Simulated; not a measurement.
# O10AgFe3, a composed functional: a self-consistent calculation at fixed positions

Program: an electronic-structure code (development build), plane waves with its own PAW datasets. The system is an isolated atom, molecule or cluster in a periodic box.

## Input

Lengths are in Å, energies in eV and positions fractional. Keys for the starting density, mixing and convergence are left out.

```yaml
crystal:
  lattice:
    - [12.119683, 0.0, 0.0]
    - [0.0, 11.269595, 0.0]
    - [0.0, 0.0, 13.307076]
  atoms:
    - { symbol: O, position: [0.499581149, 0.482198563, 0.274458648] }
    - { symbol: O, position: [0.681657291, 0.367222632, 0.391441246] }
    - { symbol: O, position: [0.311476015, 0.596613504, 0.382515187] }
    - { symbol: O, position: [0.492415794, 0.48058925, 0.499885747] }
    - { symbol: Ag, position: [0.409406307, 0.324079274, 0.495746439] }
    - { symbol: O, position: [0.518391377, 0.675920726, 0.389746773] }
    - { symbol: O, position: [0.672033709, 0.364797969, 0.616665733] }
    - { symbol: Fe, position: [0.598420168, 0.52200127, 0.3923125], spin: 4 }
    - { symbol: O, position: [0.698652002, 0.563217696, 0.507585141] }
    - { symbol: O, position: [0.301347998, 0.593823544, 0.605621293] }
    - { symbol: O, position: [0.485137291, 0.477787521, 0.725541352] }
    - { symbol: Fe, position: [0.410053893, 0.636927889, 0.497187794], spin: 4 }
    - { symbol: O, position: [0.506475337, 0.673900385, 0.616067977] }
    - { symbol: Fe, position: [0.589873182, 0.518973636, 0.613765341], spin: 4 }
kpoints:
  mp_grid: { grid: [1, 1, 1], shift: [0.0, 0.0, 0.0] }
magnetization:
  spin_polarized: true
scf:
  occupations: { method: fermi_dirac }
hamiltonian:
  pseudopotentials: { kind: paw }
  xc: { exchange: r2scan, correlation: pbe }
basis:
  ecutwfc: 500
```

## Result

- Free energy: -26714.4863 eV per cell, -1908.1776 eV per atom (its zero depends on the PAW datasets)
- Energy extrapolated to zero smearing: -26714.3732 eV per cell
- Valence electrons: 127
- k-points at the start of the run: 1
- Spin: collinear
- Total spin moment of the cell: about 18.9 μB

Electrons near each atom are the smooth valence density's integral over a sphere (radii in Å: O 0.95, Ag 1.40, Fe 1.40). The spheres may overlap, only waves up to 11 Å⁻¹ are summed, and the values aren't ionic charges. The spin moments are the program's own, from other spheres that don't overlap.

| Atom | Electrons | Spin moment, μB |
|---|---|---|
| O 1 | 5.26 | 1.05 |
| O 2 | 5.27 | 1.02 |
| O 3 | 5.28 | 0.99 |
| O 4 | 5.76 | 0.45 |
| Ag 5 | 17.85 | 0.02 |
| O 6 | 5.47 | 0.36 |
| O 7 | 5.27 | 1.01 |
| Fe 8 | 15.66 | 3.10 |
| O 9 | 5.45 | 0.38 |
| O 10 | 5.27 | 1.03 |
| O 11 | 5.27 | 1.03 |
| Fe 12 | 15.65 | 3.09 |
| O 13 | 5.45 | 0.40 |
| Fe 14 | 15.69 | 3.08 |

Long-wave Fourier components of the smooth valence density, as its integral over the cell times exp(-iG·r), in electrons:

| h k l | d, Å | Re | Im |
|---|---|---|---|
| 0 0 1 | 13.307 | -98.4 | 0.04 |
| 1 0 0 | 12.120 | -94.8 | 4.40 |
| 0 1 0 | 11.270 | -94.9 | 7.94 |
| 1 0 1 | 8.960 | 72.1 | -1.17 |
| 1 0 -1 | 8.960 | 72.1 | -0.70 |
| 0 1 1 | 8.600 | 71.1 | -6.45 |
| 0 1 -1 | 8.600 | 70.6 | -5.87 |
| 1 1 0 | 8.253 | 77.0 | -16.2 |
| 1 -1 0 | 8.253 | 64.1 | -2.55 |
| 1 1 1 | 7.014 | -55.4 | 12.2 |
| 1 1 -1 | 7.014 | -54.4 | 10.9 |
| 1 -1 1 | 7.014 | -47.2 | 1.50 |
| 1 -1 -1 | 7.014 | -47.5 | 1.17 |
| 0 0 2 | 6.654 | 42.5 | 0.65 |

This state isn't known to be the ground state.
